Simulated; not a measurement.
# Ba2Zn2P2F2, PBE: a self-consistent calculation at fixed positions

Program: an electronic-structure code (development build), plane waves with its own PAW datasets. The cell is disordered. It was generated, and needn't be a real material.

## Input

Lengths are in Å, energies in eV and positions fractional. Keys for the starting density, mixing and convergence are left out.

```yaml
crystal:
  lattice:
    - [5.845049, -0.351549, -0.460545]
    - [-1.22658, 5.753416, -0.546576]
    - [0.723354, 0.205689, 5.099285]
  atoms:
    - { symbol: Ba, position: [0.885515, 0.117213, 0.98111] }
    - { symbol: Ba, position: [0.281893, 0.721549, 0.0561] }
    - { symbol: Zn, position: [0.273997, 0.09864, 0.530495] }
    - { symbol: Zn, position: [0.649507, 0.642175, 0.602345] }
    - { symbol: P, position: [0.74587, 0.592016, 0.127654] }
    - { symbol: P, position: [0.416415, 0.258275, 0.100811] }
    - { symbol: F, position: [0.029596, 0.768824, 0.635975] }
    - { symbol: F, position: [0.294409, 0.465703, 0.479243] }
kpoints:
  mp_grid: { grid: [3, 3, 4], shift: [0.0, 0.5, 0.0] }
magnetization:
  spin_polarized: false
scf:
  occupations: { method: fermi_dirac, width: 0.1038 }
  lower_state_search: "off"
hamiltonian:
  pseudopotentials: { kind: paw }
  xc: pbe
basis:
  ecutwfc: 420
```

## Result

- Free energy: -21667.6403 eV per cell, -2708.4550 eV per atom (its zero depends on the PAW datasets)
- Energy extrapolated to zero smearing: -21667.5924 eV per cell
- Valence electrons: 68
- k-points at the start of the run: 19
- Spin: not polarised

Electrons near each atom are the smooth valence density's integral over a sphere (radii in Å: Ba 1.40, Zn 1.40, P 1.39, F 0.96). The spheres may overlap, only waves up to 11 Å⁻¹ are summed, and the values aren't ionic charges.

| Atom | Electrons |
|---|---|
| Ba 1 | 7.45 |
| Ba 2 | 7.47 |
| Zn 3 | 11.13 |
| Zn 4 | 11.12 |
| P 5 | 4.53 |
| P 6 | 4.50 |
| F 7 | 6.67 |
| F 8 | 6.68 |

Long-wave Fourier components of the smooth valence density, as its integral over the cell times exp(-iG·r), in electrons:

| h k l | d, Å | Re | Im |
|---|---|---|---|
| 0 1 0 | 5.695 | -3.10 | 7.85 |
| 1 0 0 | 5.671 | -2.83 | -9.85 |
| 0 0 1 | 5.133 | -10.9 | 6.03 |
| 1 -1 0 | 4.653 | 15.9 | -7.52 |
| 0 1 -1 | 3.951 | 10.4 | -4.97 |
| 1 0 1 | 3.884 | 0.81 | 12.4 |
| 1 0 -1 | 3.732 | 7.87 | 5.87 |
| 0 1 1 | 3.689 | -2.88 | -1.46 |
| 1 -1 1 | 3.611 | -11.0 | 15.5 |
| 1 1 0 | 3.588 | -0.34 | -3.98 |
| 1 -1 -1 | 3.304 | -19.0 | 4.24 |
| 1 1 -1 | 2.966 | 8.69 | 4.37 |
| 1 1 1 | 2.916 | 13.5 | 2.77 |
| 1 -2 0 | 2.852 | -7.15 | -7.78 |

This state isn't known to be the ground state.
